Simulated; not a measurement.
# SNd, PBE: a self-consistent calculation at fixed positions

Program: an electronic-structure code (development build), plane waves with its own PAW datasets. The cell is a known structure type with other elements put in, at an estimated volume. It was generated, and needn't be a real material.

## Input

Lengths are in Å, energies in eV and positions fractional. Keys for the starting density, mixing and convergence are left out.

```yaml
crystal:
  lattice:
    - [0.0, 2.831603, 2.831603]
    - [2.831603, 0.0, 2.831603]
    - [2.831603, 2.831603, 0.0]
  atoms:
    - { symbol: S, position: [0.5, 0.5, 0.5] }
    - { symbol: Nd, position: [0.0, 0.0, 0.0] }
kpoints:
  mp_grid: { grid: [6, 6, 6], shift: [0.0, 0.0, 0.0] }
magnetization:
  spin_polarized: false
scf:
  occupations: { method: gaussian, width: 0.0103 }
  lower_state_search: "off"
hamiltonian:
  pseudopotentials: { kind: paw }
  xc: pbe
basis:
  ecutwfc: 420
```

## Result

- Free energy: -8235.5081 eV per cell, -4117.7540 eV per atom (its zero depends on the PAW datasets)
- Energy extrapolated to zero smearing: -8235.5074 eV per cell
- Valence electrons: 20
- k-points at the start of the run: 16
- Spin: not polarised

Electrons near each atom are the smooth valence density's integral over a sphere (radii in Å: S 1.32, Nd 1.40). The spheres may overlap, only waves up to 11 Å⁻¹ are summed, and the values aren't ionic charges.

| Atom | Electrons |
|---|---|
| S 1 | 5.47 |
| Nd 2 | 11.59 |

Long-wave Fourier components of the smooth valence density, as its integral over the cell times exp(-iG·r), in electrons:

| h k l | d, Å | Re | Im |
|---|---|---|---|
| 0 1 0 | 3.270 | 4.21 | 0.00 |
| 1 0 0 | 3.270 | 4.21 | 0.00 |
| 0 0 1 | 3.270 | 4.21 | 0.00 |
| 1 1 1 | 3.270 | 4.21 | 0.00 |
| 0 1 1 | 2.832 | 8.44 | 0.00 |
| 1 0 1 | 2.832 | 8.44 | 0.00 |
| 1 1 0 | 2.832 | 8.44 | 0.00 |
| 0 1 -1 | 2.002 | 3.98 | 0.00 |
| 1 0 -1 | 2.002 | 3.98 | 0.00 |
| 1 1 2 | 2.002 | 3.98 | 0.00 |
| 1 2 1 | 2.002 | 3.98 | 0.00 |
| 1 -1 0 | 2.002 | 3.98 | 0.00 |
| 2 1 1 | 2.002 | 3.98 | 0.00 |
| 0 2 1 | 1.708 | 1.71 | 0.00 |

This state isn't known to be the ground state.
